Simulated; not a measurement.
# PtSnHf, r2SCAN: a self-consistent calculation at fixed positions

Program: an electronic-structure code (development build), plane waves with its own PAW datasets. The cell matches entry 1522662 of the Crystallography Open Database, at 1.037 times its volume per atom.

## Input

Lengths are in Å, energies in eV and positions fractional. Keys for the starting density, mixing and convergence are left out.

```yaml
crystal:
  lattice:
    - [0.0, 3.193299, 3.193299]
    - [3.193299, 0.0, 3.193299]
    - [3.193299, 3.193299, 0.0]
  atoms:
    - { symbol: Pt, position: [0.5, 0.5, 0.5] }
    - { symbol: Sn, position: [0.0, 0.0, 0.0] }
    - { symbol: Hf, position: [0.25, 0.25, 0.25] }
kpoints:
  mp_grid: { grid: [5, 5, 5], shift: [0.0, 0.0, 0.0] }
magnetization:
  spin_polarized: false
scf:
  occupations: { method: fermi_dirac }
  lower_state_search: "off"
hamiltonian:
  pseudopotentials: { kind: paw }
  xc: r2scan
basis:
  ecutwfc: 500
```

## Result

- Free energy: -34309.3243 eV per cell, -11436.4414 eV per atom (its zero depends on the PAW datasets)
- Energy extrapolated to zero smearing: -34309.2988 eV per cell
- Valence electrons: 58
- k-points at the start of the run: 10
- Spin: not polarised

Electrons near each atom are the smooth valence density's integral over a sphere (radii in Å: Pt 1.40, Sn 1.40, Hf 1.40). The spheres may overlap, only waves up to 11 Å⁻¹ are summed, and the values aren't ionic charges.

| Atom | Electrons |
|---|---|
| Pt 1 | 17.04 |
| Sn 2 | 12.49 |
| Hf 3 | 24.15 |

Long-wave Fourier components of the smooth valence density, as its integral over the cell times exp(-iG·r), in electrons:

| h k l | d, Å | Re | Im |
|---|---|---|---|
| 0 0 1 | 3.687 | -3.25 | -19.5 |
| 0 1 0 | 3.687 | -3.25 | -19.5 |
| 1 0 0 | 3.687 | -3.25 | -19.5 |
| 1 1 1 | 3.687 | -3.25 | 19.5 |
| 0 1 1 | 3.193 | 2.01 | 0.00 |
| 1 0 1 | 3.193 | 2.01 | 0.00 |
| 1 1 0 | 3.193 | 2.01 | 0.00 |
| 1 2 1 | 2.258 | 27.6 | 0.00 |
| 2 1 1 | 2.258 | 27.6 | 0.00 |
| 0 1 -1 | 2.258 | 27.6 | 0.00 |
| 1 0 -1 | 2.258 | 27.6 | 0.00 |
| 1 1 2 | 2.258 | 27.6 | 0.00 |
| 1 -1 0 | 2.258 | 27.6 | 0.00 |
| 0 1 2 | 1.926 | -0.98 | 11.5 |

This state isn't known to be the ground state.
